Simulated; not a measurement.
# IrFe2Na3O6, LDA: a self-consistent calculation at fixed positions

Program: an electronic-structure code (development build), plane waves with its own PAW datasets. The cell is a known structure type with other elements put in, at an estimated volume. It was generated, and needn't be a real material.

## Input

Lengths are in Å, energies in eV and positions fractional. Keys for the starting density, mixing and convergence are left out.

```yaml
crystal:
  lattice:
    - [2.67261101, 4.61701567, 0.0]
    - [2.67261101, -4.61701567, 0.0]
    - [1.83216686, 0.0, -5.04753045]
  atoms:
    - { symbol: Ir, position: [0.0, 0.0, 0.0] }
    - { symbol: Fe, position: [0.66744, 0.33256, 0.0] }
    - { symbol: Fe, position: [0.33256, 0.66744, 0.0] }
    - { symbol: Na, position: [0.5, 0.5, 0.5] }
    - { symbol: Na, position: [0.8322, 0.1678, 0.5] }
    - { symbol: Na, position: [0.1678, 0.8322, 0.5] }
    - { symbol: O, position: [0.6362, 0.9292, 0.2153] }
    - { symbol: O, position: [0.0708, 0.3638, 0.7847] }
    - { symbol: O, position: [0.3638, 0.0708, 0.7847] }
    - { symbol: O, position: [0.9292, 0.6362, 0.2153] }
    - { symbol: O, position: [0.7788, 0.7788, 0.7946] }
    - { symbol: O, position: [0.2212, 0.2212, 0.2054] }
kpoints:
  mp_grid: { grid: [4, 4, 4], shift: [0.0, 0.0, 0.5] }
magnetization:
  spin_polarized: false
scf:
  occupations: { method: fermi_dirac }
  lower_state_search: "off"
hamiltonian:
  pseudopotentials: { kind: paw }
  xc: lda
basis:
  ecutwfc: 420
```

## Result

- Free energy: -28231.1112 eV per cell, -2352.5926 eV per atom (its zero depends on the PAW datasets)
- Energy extrapolated to zero smearing: -28230.8929 eV per cell
- Valence electrons: 112
- k-points at the start of the run: 20
- Spin: not polarised

Electrons near each atom are the smooth valence density's integral over a sphere (radii in Å: Ir 1.40, Fe 1.40, Na 1.40, O 0.95). The spheres may overlap, only waves up to 11 Å⁻¹ are summed, and the values aren't ionic charges.

| Atom | Electrons |
|---|---|
| Ir 1 | 17.57 |
| Fe 2 | 15.54 |
| Fe 3 | 15.54 |
| Na 4 | 8.73 |
| Na 5 | 8.69 |
| Na 6 | 8.69 |
| O 7 | 5.70 |
| O 8 | 5.70 |
| O 9 | 5.70 |
| O 10 | 5.70 |
| O 11 | 5.71 |
| O 12 | 5.71 |

Long-wave Fourier components of the smooth valence density, as its integral over the cell times exp(-iG·r), in electrons:

| h k l | d, Å | Re | Im |
|---|---|---|---|
| 0 0 1 | 5.048 | 25.6 | 0.00 |
| 1 -1 0 | 4.617 | 4.10 | 0.00 |
| 0 1 0 | 4.413 | 3.96 | 0.00 |
| 1 0 0 | 4.413 | 3.96 | 0.00 |
| 0 1 1 | 3.963 | 2.57 | 0.00 |
| 1 0 1 | 3.963 | 2.57 | 0.00 |
| 1 -1 1 | 3.407 | 0.24 | 0.00 |
| 1 -1 -1 | 3.407 | 0.24 | 0.00 |
| 0 1 -1 | 2.917 | -2.48 | 0.00 |
| 1 0 -1 | 2.917 | -2.48 | 0.00 |
| 1 1 1 | 2.636 | 9.04 | 0.00 |
| 1 -2 0 | 2.625 | 9.11 | 0.00 |
| 2 -1 0 | 2.625 | 9.11 | 0.00 |
| 0 1 2 | 2.544 | -5.20 | 0.00 |

This state isn't known to be the ground state.
